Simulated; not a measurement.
# B2Rb6P4, RPBE: a self-consistent calculation at fixed positions

Program: an electronic-structure code (development build), plane waves with its own PAW datasets. The cell is disordered. It was generated, and needn't be a real material.

## Input

Lengths are in Å, energies in eV and positions fractional. Keys for the starting density, mixing and convergence are left out.

```yaml
crystal:
  lattice:
    - [7.871116, -1.282661, -1.449442]
    - [-1.119776, 6.89401, -0.676704]
    - [1.446916, 0.239486, 7.390779]
  atoms:
    - { symbol: B, position: [0.445845, 0.048257, 0.623958] }
    - { symbol: B, position: [0.090164, 0.760063, 0.337005] }
    - { symbol: Rb, position: [0.354347, 0.584245, 0.159628] }
    - { symbol: Rb, position: [0.840675, 0.573106, 0.010483] }
    - { symbol: P, position: [0.484017, 0.841801, 0.835804] }
    - { symbol: P, position: [0.925238, 0.064473, 0.803235] }
    - { symbol: P, position: [0.3162, 0.285887, 0.7428] }
    - { symbol: P, position: [0.92635, 0.937594, 0.486528] }
    - { symbol: Rb, position: [0.625055, 0.561592, 0.559415] }
    - { symbol: Rb, position: [0.037252, 0.404736, 0.538047] }
    - { symbol: Rb, position: [0.734736, 0.0578, 0.172402] }
    - { symbol: Rb, position: [0.229487, 0.033695, 0.059452] }
kpoints:
  mp_grid: { grid: [3, 3, 3], shift: [0.5, 0.0, 0.5] }
magnetization:
  spin_polarized: false
scf:
  occupations: { method: fermi_dirac }
  lower_state_search: "off"
hamiltonian:
  pseudopotentials: { kind: paw }
  xc: rpbe
basis:
  ecutwfc: 420
```

## Result

- Free energy: -22986.8345 eV per cell, -1915.5695 eV per atom (its zero depends on the PAW datasets)
- Energy extrapolated to zero smearing: -22986.7366 eV per cell
- Valence electrons: 80
- k-points at the start of the run: 14
- Spin: not polarised

Electrons near each atom are the smooth valence density's integral over a sphere (radii in Å: B 1.15, Rb 1.40, P 1.39). The spheres may overlap, only waves up to 11 Å⁻¹ are summed, and the values aren't ionic charges.

| Atom | Electrons |
|---|---|
| B 1 | 2.11 |
| B 2 | 2.21 |
| Rb 3 | 7.49 |
| Rb 4 | 7.46 |
| P 5 | 4.21 |
| P 6 | 4.15 |
| P 7 | 4.18 |
| P 8 | 4.29 |
| Rb 9 | 7.51 |
| Rb 10 | 7.52 |
| Rb 11 | 7.51 |
| Rb 12 | 7.53 |

Long-wave Fourier components of the smooth valence density, as its integral over the cell times exp(-iG·r), in electrons:

| h k l | d, Å | Re | Im |
|---|---|---|---|
| 1 0 0 | 7.747 | 3.14 | 1.01 |
| 0 0 1 | 7.500 | 3.64 | -0.18 |
| 0 1 0 | 6.677 | 0.26 | 2.80 |
| 1 -1 0 | 6.006 | 5.86 | 4.28 |
| 1 0 -1 | 5.450 | -3.42 | -1.07 |
| 1 0 1 | 5.329 | -3.90 | -5.30 |
| 0 1 -1 | 5.245 | 2.70 | 3.83 |
| 1 -1 1 | 4.855 | -0.68 | 1.43 |
| 0 1 1 | 4.764 | 13.1 | 1.49 |
| 1 -1 -1 | 4.537 | -5.19 | -9.10 |
| 1 1 0 | 4.452 | -1.43 | -5.24 |
| 1 1 -1 | 3.965 | -7.83 | 6.65 |
| 2 -1 0 | 3.882 | -3.41 | -2.34 |
| 2 0 0 | 3.874 | -3.07 | 6.50 |

This state isn't known to be the ground state.
